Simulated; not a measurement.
# W4Mg4SiPtMn, a composed functional: a self-consistent calculation at fixed positions

Program: an electronic-structure code (development build), plane waves with its own PAW datasets. The cell is a stack of two films. It was generated, and needn't be a real material.

## Input

Lengths are in Å, energies in eV and positions fractional. Keys for the starting density, mixing and convergence are left out.

```yaml
crystal:
  lattice:
    - [4.51493, -0.033894, 0.014917]
    - [-0.025944, 5.180796, 0.019474]
    - [0.044414, 0.04977, 13.70337]
  atoms:
    - { symbol: W, position: [0.32414, 0.771207, 0.095582] }
    - { symbol: W, position: [0.339799, 0.648524, 0.483878] }
    - { symbol: W, position: [0.826177, 0.699186, 0.335295] }
    - { symbol: W, position: [0.807184, 0.645957, 0.738213] }
    - { symbol: Mg, position: [0.305805, 0.219152, 0.281138] }
    - { symbol: Mg, position: [0.370267, 0.245658, 0.702991] }
    - { symbol: Mg, position: [0.826171, 0.202564, 0.128701] }
    - { symbol: Mg, position: [0.784673, 0.208908, 0.538968] }
    - { symbol: Si, position: [0.163387, 0.30677, 0.915537] }
    - { symbol: Pt, position: [0.15791, 0.82565, 0.907346] }
    - { symbol: Mn, position: [0.633872, 0.607123, 0.893025] }
kpoints:
  mp_grid: { grid: [4, 4, 2], shift: [0.5, 0.0, 0.5] }
magnetization:
  spin_polarized: false
scf:
  occupations: { method: fermi_dirac }
  lower_state_search: "off"
hamiltonian:
  pseudopotentials: { kind: paw }
  xc: { exchange: r2scan, correlation: pbesol }
basis:
  ecutwfc: 500
```

## Result

- Free energy: -66427.9050 eV per cell, -6038.9005 eV per atom (its zero depends on the PAW datasets)
- Energy extrapolated to zero smearing: -66427.6698 eV per cell
- Valence electrons: 133
- k-points at the start of the run: 16
- Spin: not polarised

Electrons near each atom are the smooth valence density's integral over a sphere (radii in Å: W 1.40, Mg 1.40, Si 1.40, Pt 1.40, Mn 1.40). The spheres may overlap, only waves up to 11 Å⁻¹ are summed, and the values aren't ionic charges.

| Atom | Electrons |
|---|---|
| W 1 | 11.83 |
| W 2 | 11.79 |
| W 3 | 11.76 |
| W 4 | 12.08 |
| Mg 5 | 8.63 |
| Mg 6 | 8.70 |
| Mg 7 | 8.64 |
| Mg 8 | 8.62 |
| Si 9 | 3.04 |
| Pt 10 | 17.00 |
| Mn 11 | 14.63 |

Long-wave Fourier components of the smooth valence density, as its integral over the cell times exp(-iG·r), in electrons:

| h k l | d, Å | Re | Im |
|---|---|---|---|
| 0 0 1 | 13.703 | 11.7 | 8.61 |
| 0 0 2 | 6.851 | 1.15 | 16.3 |
| 0 1 0 | 5.180 | -13.0 | 24.6 |
| 0 1 1 | 4.858 | -1.59 | 6.50 |
| 0 1 -1 | 4.834 | 13.8 | 25.4 |
| 0 0 3 | 4.568 | -9.18 | 5.74 |
| 1 0 0 | 4.515 | -4.23 | -1.86 |
| 1 0 1 | 4.296 | -1.66 | -10.5 |
| 1 0 -1 | 4.279 | 7.58 | -4.97 |
| 0 1 2 | 4.147 | -27.0 | 0.91 |
| 0 1 -2 | 4.117 | 31.5 | 23.3 |
| 1 0 2 | 3.781 | -0.68 | -4.67 |
| 1 0 -2 | 3.758 | -2.57 | -11.1 |
| 0 1 3 | 3.439 | 4.39 | 0.65 |

This state isn't known to be the ground state.
